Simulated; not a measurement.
# Pd2In4, PBE: a self-consistent calculation at fixed positions

Program: an electronic-structure code (development build), plane waves with its own PAW datasets. The cell is a known structure type with other elements put in, then strained and with its atoms displaced. It was generated, and needn't be a real material.

## Input

Lengths are in Å, energies in eV and positions fractional. Keys for the starting density, mixing and convergence are left out.

```yaml
crystal:
  lattice:
    - [-3.069638, 3.169547, 2.67588]
    - [3.150869, -3.177638, 2.777379]
    - [3.117011, 3.225011, -2.685074]
  atoms:
    - { symbol: Pd, position: [0.26959, 0.249205, 0.027484] }
    - { symbol: Pd, position: [0.732353, 0.757506, 0.997943] }
    - { symbol: In, position: [0.628558, 0.141344, 0.770207] }
    - { symbol: In, position: [0.15967, 0.337071, 0.515482] }
    - { symbol: In, position: [0.354356, 0.850979, 0.187774] }
    - { symbol: In, position: [0.845383, 0.674171, 0.505144] }
kpoints:
  mp_grid: { grid: [4, 4, 4], shift: [0.5, 0.5, 0.5] }
magnetization:
  spin_polarized: false
scf:
  occupations: { method: fermi_dirac }
  lower_state_search: "off"
hamiltonian:
  pseudopotentials: { kind: paw }
  xc: pbe
basis:
  ecutwfc: 420
```

## Result

- Free energy: -36338.1235 eV per cell, -6056.3539 eV per atom (its zero depends on the PAW datasets)
- Energy extrapolated to zero smearing: -36338.0798 eV per cell
- Valence electrons: 88
- k-points at the start of the run: 32
- Spin: not polarised

Electrons near each atom are the smooth valence density's integral over a sphere (radii in Å: Pd 1.40, In 1.40). The spheres may overlap, only waves up to 11 Å⁻¹ are summed, and the values aren't ionic charges.

| Atom | Electrons |
|---|---|
| Pd 1 | 17.55 |
| Pd 2 | 17.56 |
| In 3 | 11.63 |
| In 4 | 11.62 |
| In 5 | 11.70 |
| In 6 | 11.62 |

Long-wave Fourier components of the smooth valence density, as its integral over the cell times exp(-iG·r), in electrons:

| h k l | d, Å | Re | Im |
|---|---|---|---|
| 0 0 1 | 4.509 | 14.5 | -0.40 |
| 1 -1 0 | 4.442 | 18.3 | 0.03 |
| 0 1 0 | 4.174 | 3.09 | 0.59 |
| 0 1 -1 | 4.155 | 0.65 | 1.70 |
| 1 0 0 | 4.142 | -5.24 | -0.81 |
| 1 0 -1 | 4.053 | -0.90 | -1.41 |
| 1 -1 1 | 3.197 | 12.8 | -1.72 |
| 1 -1 -1 | 3.133 | 12.6 | 2.20 |
| 1 1 -1 | 2.726 | 6.07 | -1.70 |
| 1 0 1 | 2.547 | -22.2 | -1.23 |
| 0 1 1 | 2.538 | 16.9 | 1.30 |
| 1 -2 1 | 2.529 | 26.1 | 0.78 |
| 0 1 -2 | 2.525 | -12.7 | 2.85 |
| 1 -2 0 | 2.517 | -16.6 | -0.62 |

This state isn't known to be the ground state.
